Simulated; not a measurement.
# AgGeLi2, a composed functional: a self-consistent calculation at fixed positions

Program: an electronic-structure code (development build), plane waves with its own PAW datasets. The cell is a known structure type with other elements put in, at an estimated volume. It was generated, and needn't be a real material.

## Input

Lengths are in Å, energies in eV and positions fractional. Keys for the starting density, mixing and convergence are left out.

```yaml
crystal:
  lattice:
    - [0.0, 3.13728, 3.13728]
    - [3.13728, 0.0, 3.13728]
    - [3.13728, 3.13728, 0.0]
  atoms:
    - { symbol: Ag, position: [0.75, 0.75, 0.75] }
    - { symbol: Ge, position: [0.0, 0.0, 0.0] }
    - { symbol: Li, position: [0.25, 0.25, 0.25] }
    - { symbol: Li, position: [0.5, 0.5, 0.5] }
kpoints:
  mp_grid: { grid: [5, 5, 5], shift: [0.0, 0.0, 0.0] }
magnetization:
  spin_polarized: false
scf:
  occupations: { method: methfessel_paxton, width: 0.0105 }
  lower_state_search: "off"
hamiltonian:
  pseudopotentials: { kind: paw }
  xc: { exchange: { rpw86: 0.68, rpbe: 0.32 }, correlation: pbe }
basis:
  ecutwfc: 420
```

## Result

- Free energy: -12355.5860 eV per cell, -3088.8965 eV per atom (its zero depends on the PAW datasets)
- Energy extrapolated to zero smearing: -12355.5860 eV per cell
- Valence electrons: 39
- k-points at the start of the run: 10
- Spin: not polarised

Electrons near each atom are the smooth valence density's integral over a sphere (radii in Å: Ag 1.40, Ge 1.40, Li 1.40). The spheres may overlap, only waves up to 11 Å⁻¹ are summed, and the values aren't ionic charges.

| Atom | Electrons |
|---|---|
| Ag 1 | 18.18 |
| Ge 2 | 12.95 |
| Li 3 | 2.79 |
| Li 4 | 2.87 |

Long-wave Fourier components of the smooth valence density, as its integral over the cell times exp(-iG·r), in electrons:

| h k l | d, Å | Re | Im |
|---|---|---|---|
| 0 0 1 | 3.623 | 8.63 | 12.2 |
| 0 1 0 | 3.623 | 8.63 | 12.2 |
| 1 0 0 | 3.623 | 8.63 | 12.2 |
| 1 1 1 | 3.623 | 8.63 | -12.2 |
| 0 1 1 | 3.137 | -3.10 | 0.00 |
| 1 0 1 | 3.137 | -3.10 | 0.00 |
| 1 1 0 | 3.137 | -3.10 | 0.00 |
| 0 1 -1 | 2.218 | 20.5 | 0.00 |
| 1 0 -1 | 2.218 | 20.5 | 0.00 |
| 1 1 2 | 2.218 | 20.5 | 0.00 |
| 1 2 1 | 2.218 | 20.5 | 0.00 |
| 1 -1 0 | 2.218 | 20.5 | 0.00 |
| 2 1 1 | 2.218 | 20.5 | 0.00 |
| 0 1 2 | 1.892 | 5.49 | -6.22 |

This state isn't known to be the ground state.
